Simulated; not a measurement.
# AgSnLi2, a composed functional: a self-consistent calculation at fixed positions

Program: an electronic-structure code (development build), plane waves with its own PAW datasets. The cell is a known structure type with other elements put in, then strained and with its atoms displaced. It was generated, and needn't be a real material.

## Input

Lengths are in Å, energies in eV and positions fractional. Keys for the starting density, mixing and convergence are left out.

```yaml
crystal:
  lattice:
    - [-0.081473, 3.214492, 3.173009]
    - [3.056135, 0.009802, 3.081734]
    - [3.176899, 3.243981, -0.110962]
  atoms:
    - { symbol: Ag, position: [0.740041, 0.759211, 0.750959] }
    - { symbol: Sn, position: [0.019368, 0.998439, 0.988914] }
    - { symbol: Li, position: [0.249139, 0.231738, 0.276516] }
    - { symbol: Li, position: [0.514769, 0.501495, 0.490642] }
kpoints:
  mp_grid: { grid: [3, 4, 3], shift: [0, 0, 0] }
magnetization:
  spin_polarized: false
scf:
  occupations: { method: fermi_dirac }
hamiltonian:
  pseudopotentials: { kind: paw }
  xc: { exchange: pbesol, correlation: pbesol, exx: { coeff: 0.381 } }
basis:
  ecutwfc: 420
```

## Result

The hybrid ran on the mesh above. Its free energy and density were then corrected to a 5×5×5 mesh, by adding the change that a PBEsol run showed between the two meshes.

- Free energy: -13951.9975 eV per cell, -3487.9994 eV per atom (its zero depends on the PAW datasets)
- Valence electrons: 39
- k-points at the start of the run: 19
- Spin: not polarised

Electrons near each atom are the smooth valence density's integral over a sphere (radii in Å: Ag 1.40, Sn 1.40, Li 1.40). The spheres may overlap, only waves up to 11 Å⁻¹ are summed, and the values aren't ionic charges.

| Atom | Electrons |
|---|---|
| Ag 1 | 18.27 |
| Sn 2 | 12.39 |
| Li 3 | 2.84 |
| Li 4 | 2.77 |

Long-wave Fourier components of the smooth valence density, as the integral over the cell of the density times exp(-iG·r), in electrons:

| h k l | d, Å | Re | Im |
|---|---|---|---|
| 0 0 1 | 3.782 | 7.33 | 13.0 |
| 1 0 0 | 3.736 | 6.58 | 11.4 |
| 1 1 1 | 3.608 | 7.44 | -12.5 |
| 0 1 0 | 3.593 | 8.42 | 12.2 |
| 1 0 1 | 3.224 | -4.59 | -0.96 |
| 1 1 0 | 3.178 | -4.66 | -1.45 |
| 0 1 1 | 3.152 | -4.58 | 1.71 |
| 1 0 -1 | 2.313 | 19.1 | -0.46 |
| 0 1 -1 | 2.270 | 18.9 | -0.53 |
| 1 1 2 | 2.268 | 18.9 | -0.22 |
| 2 1 1 | 2.257 | 18.8 | -0.68 |
| 1 -1 0 | 2.240 | 18.6 | 0.06 |
| 1 2 1 | 2.170 | 18.1 | -0.71 |
| 1 0 2 | 1.959 | 4.46 | -6.63 |

This state isn't known to be the ground state.
